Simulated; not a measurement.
# Sn8Ru2Li2, BLYP: a self-consistent calculation at fixed positions

Program: an electronic-structure code (development build), plane waves with its own PAW datasets. The cell is strained, with displaced atoms. It was generated, and needn't be a real material.

## Input

Lengths are in Å, energies in eV and positions fractional. Keys for the starting density, mixing and convergence are left out.

```yaml
crystal:
  lattice:
    - [-0.117853, 6.724682, 0.060608]
    - [6.478423, -0.117853, 0.217473]
    - [2.996984, 3.25233, -5.51024]
  atoms:
    - { symbol: Sn, position: [0.695646, 0.530891, 0.27962] }
    - { symbol: Sn, position: [0.526135, 0.029257, 0.254844] }
    - { symbol: Sn, position: [0.010431, 0.184126, 0.283525] }
    - { symbol: Sn, position: [0.207789, 0.705577, 0.253027] }
    - { symbol: Sn, position: [0.793733, 0.273888, 0.746556] }
    - { symbol: Sn, position: [0.9659, 0.786749, 0.725348] }
    - { symbol: Sn, position: [0.462352, 0.971375, 0.735565] }
    - { symbol: Sn, position: [0.306122, 0.490093, 0.721759] }
    - { symbol: Ru, position: [0.256138, 0.233326, 0.50483] }
    - { symbol: Ru, position: [0.735393, 0.748392, 0.510866] }
    - { symbol: Li, position: [0.989439, 0.968066, 0.018446] }
    - { symbol: Li, position: [0.498018, 0.484997, 0.008326] }
kpoints:
  mp_grid: { grid: [3, 3, 3], shift: [0.5, 0.5, 0.5] }
magnetization:
  spin_polarized: false
scf:
  occupations: { method: gaussian, width: 0.2568 }
  lower_state_search: "off"
hamiltonian:
  pseudopotentials: { kind: paw }
  xc: blyp
basis:
  ecutwfc: 420
```

## Result

- Free energy: -60519.8878 eV per cell, -5043.3240 eV per atom (its zero depends on the PAW datasets)
- Energy extrapolated to zero smearing: -60519.8061 eV per cell
- Valence electrons: 150
- k-points at the start of the run: 14
- Spin: not polarised

Electrons near each atom are the smooth valence density's integral over a sphere (radii in Å: Sn 1.40, Ru 1.40, Li 1.40). The spheres may overlap, only waves up to 11 Å⁻¹ are summed, and the values aren't ionic charges.

| Atom | Electrons |
|---|---|
| Sn 1 | 12.37 |
| Sn 2 | 12.37 |
| Sn 3 | 12.33 |
| Sn 4 | 12.31 |
| Sn 5 | 12.32 |
| Sn 6 | 12.36 |
| Sn 7 | 12.38 |
| Sn 8 | 12.36 |
| Ru 9 | 15.19 |
| Ru 10 | 15.30 |
| Li 11 | 2.90 |
| Li 12 | 2.88 |

Long-wave Fourier components of the smooth valence density, as its integral over the cell times exp(-iG·r), in electrons:

| h k l | d, Å | Re | Im |
|---|---|---|---|
| 1 0 0 | 5.824 | -3.35 | 1.00 |
| 0 1 0 | 5.777 | 3.54 | 2.19 |
| 1 0 1 | 5.723 | 0.32 | -0.14 |
| 0 0 1 | 5.639 | -33.0 | 1.04 |
| 0 1 1 | 5.455 | -0.57 | -0.51 |
| 1 -1 0 | 4.747 | 6.59 | -0.20 |
| 1 1 1 | 4.576 | 6.26 | 1.21 |
| 1 -1 1 | 3.695 | -20.8 | -0.54 |
| 1 1 0 | 3.663 | -12.0 | -0.45 |
| 1 -1 -1 | 3.571 | -19.1 | 0.17 |
| 1 1 2 | 3.453 | -12.4 | 1.01 |
| 2 0 1 | 3.360 | -8.12 | -1.50 |
| 0 1 -1 | 3.348 | 0.61 | 0.90 |
| 1 0 -1 | 3.309 | 0.21 | 0.18 |

This state isn't known to be the ground state.
